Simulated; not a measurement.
# Lu2BrO2, r2SCAN: a self-consistent calculation at fixed positions

Program: an electronic-structure code (development build), plane waves with its own PAW datasets. The cell is a crystal's, with a point defect. It was generated, and needn't be a real material.

## Input

Lengths are in Å, energies in eV and positions fractional. Keys for the starting density, mixing and convergence are left out.

```yaml
crystal:
  lattice:
    - [3.689432, 0.001341, 0.025295]
    - [0.001341, 3.714183, 0.023413]
    - [0.056132, 0.051956, 8.199675]
  atoms:
    - { symbol: Lu, position: [0.757758, 0.751467, 0.375805] }
    - { symbol: Lu, position: [0.232484, 0.248161, 0.634765] }
    - { symbol: Br, position: [0.750268, 0.706733, 0.831883] }
    - { symbol: O, position: [0.736103, 0.252725, 0.481222] }
    - { symbol: O, position: [0.250418, 0.717513, 0.502795] }
kpoints:
  mp_grid: { grid: [5, 5, 3], shift: [0.5, 0.0, 0.0] }
magnetization:
  spin_polarized: false
scf:
  occupations: { method: fermi_dirac }
  lower_state_search: "off"
hamiltonian:
  pseudopotentials: { kind: paw }
  xc: r2scan
basis:
  ecutwfc: 500
```

## Result

- Free energy: -33426.5129 eV per cell, -6685.3026 eV per atom (its zero depends on the PAW datasets)
- Energy extrapolated to zero smearing: -33426.4848 eV per cell
- Valence electrons: 69
- k-points at the start of the run: 38
- Spin: not polarised

Electrons near each atom are the smooth valence density's integral over a sphere (radii in Å: Lu 1.40, Br 1.40, O 0.95). The spheres may overlap, only waves up to 11 Å⁻¹ are summed, and the values aren't ionic charges.

| Atom | Electrons |
|---|---|
| Lu 1 | 23.32 |
| Lu 2 | 23.09 |
| Br 3 | 6.14 |
| O 4 | 5.90 |
| O 5 | 5.90 |

Long-wave Fourier components of the smooth valence density, as its integral over the cell times exp(-iG·r), in electrons:

| h k l | d, Å | Re | Im |
|---|---|---|---|
| 0 0 1 | 8.199 | -40.6 | 5.81 |
| 0 0 2 | 4.099 | 6.00 | 4.79 |
| 0 1 0 | 3.714 | -1.81 | 3.75 |
| 1 0 0 | 3.689 | 2.58 | 4.00 |
| 0 1 1 | 3.399 | 23.3 | -0.02 |
| 1 0 1 | 3.382 | 22.5 | 1.72 |
| 0 1 -1 | 3.367 | -22.5 | 1.59 |
| 1 0 -1 | 3.347 | -25.4 | -0.19 |
| 0 1 2 | 2.770 | -34.2 | 0.37 |
| 1 0 2 | 2.761 | -36.4 | -0.31 |
| 0 1 -2 | 2.735 | 32.7 | 1.56 |
| 0 0 3 | 2.733 | 14.1 | -3.97 |
| 1 0 -2 | 2.724 | 34.9 | 1.84 |
| 1 1 0 | 2.618 | -25.3 | -0.43 |

This state isn't known to be the ground state.
